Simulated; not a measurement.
# Ba2Ti2O6, r2SCAN: a self-consistent calculation at fixed positions

Program: an electronic-structure code (development build), plane waves with its own PAW datasets. The cell matches entry 9014774 of the Crystallography Open Database, at 0.999 times its volume per atom.

## Input

Lengths are in Å, energies in eV and positions fractional. Keys for the starting density, mixing and convergence are left out.

```yaml
crystal:
  lattice:
    - [-3.98904966, -2.83382488, 2.84032333]
    - [-3.98904966, 2.83382488, -2.84032333]
    - [0.0, 2.83382488, 2.84032333]
  atoms:
    - { symbol: Ba, position: [0.0, 0.0, 0.0], spin: 0.6 }
    - { symbol: Ba, position: [0.5, 0.5, 0.0], spin: 0.6 }
    - { symbol: Ti, position: [0.005, 0.495, 0.51], spin: -1.0 }
    - { symbol: Ti, position: [0.505, 0.995, 0.51], spin: 0.0 }
    - { symbol: O, position: [0.245, 0.755, 0.49], spin: 0.6 }
    - { symbol: O, position: [0.745, 0.255, 0.49], spin: 0.6 }
    - { symbol: O, position: [0.242, 0.258, 0.49], spin: 0.6 }
    - { symbol: O, position: [0.742, 0.758, 0.49], spin: 0.6 }
    - { symbol: O, position: [0.495, 0.005, 0.984], spin: 0.6 }
    - { symbol: O, position: [0.995, 0.505, 0.984], spin: 0.6 }
kpoints:
  mp_grid: { grid: [3, 3, 5], shift: [0.0, 0.0, 0.0] }
magnetization:
  spin_polarized: true
scf:
  occupations: { method: fermi_dirac }
  lower_state_search: "off"
hamiltonian:
  pseudopotentials: { kind: paw }
  xc: r2scan
total_charge: -2
basis:
  ecutwfc: 500
```

## Result

- Free energy: -20340.6386 eV per cell, -2034.0639 eV per atom (its zero depends on the PAW datasets)
- Valence electrons: 82
- Spin: collinear
- Total spin moment of the cell: about -1.7 μB

Electrons near each atom are the smooth valence density's integral over a sphere (radii in Å: Ba 1.40, Ti 1.40, O 0.95). The spheres may overlap, only waves up to 11 Å⁻¹ are summed, and the values aren't ionic charges. The spin moments are the program's own, from other spheres that don't overlap.

| Atom | Electrons | Spin moment, μB |
|---|---|---|
| Ba 1 | 7.54 | -0.01 |
| Ba 2 | 7.54 | -0.01 |
| Ti 3 | 12.09 | -0.53 |
| Ti 4 | 12.09 | -0.53 |
| O 5 | 5.82 | 0.01 |
| O 6 | 5.82 | 0.01 |
| O 7 | 5.82 | 0.01 |
| O 8 | 5.82 | 0.01 |
| O 9 | 5.82 | 0.00 |
| O 10 | 5.82 | 0.00 |

Long-wave Fourier components of the smooth valence density, as its integral over the cell times exp(-iG·r), in electrons:

| h k l | d, Å | Re | Im |
|---|---|---|---|
| 0 0 1 | 4.012 | -17.5 | 0.85 |
| 1 -1 0 | 4.012 | -17.5 | 0.84 |
| 1 1 0 | 3.989 | -17.5 | 0.00 |
| 1 -1 1 | 2.840 | 11.3 | -3.55 |
| 1 -1 -1 | 2.834 | 11.3 | 0.00 |
| 0 2 0 | 2.829 | 11.2 | 1.78 |
| 1 1 1 | 2.829 | 11.2 | -1.78 |
| 1 1 -1 | 2.829 | 11.2 | 1.78 |
| 2 0 0 | 2.829 | 11.2 | -1.78 |
| 0 2 -1 | 2.314 | 14.0 | -4.81 |
| 2 0 1 | 2.314 | 14.0 | 4.81 |
| 0 2 1 | 2.310 | 14.1 | 0.00 |
| 2 0 -1 | 2.310 | 14.1 | 0.00 |
| 0 0 2 | 2.006 | 29.8 | 1.58 |

This state isn't known to be the ground state.
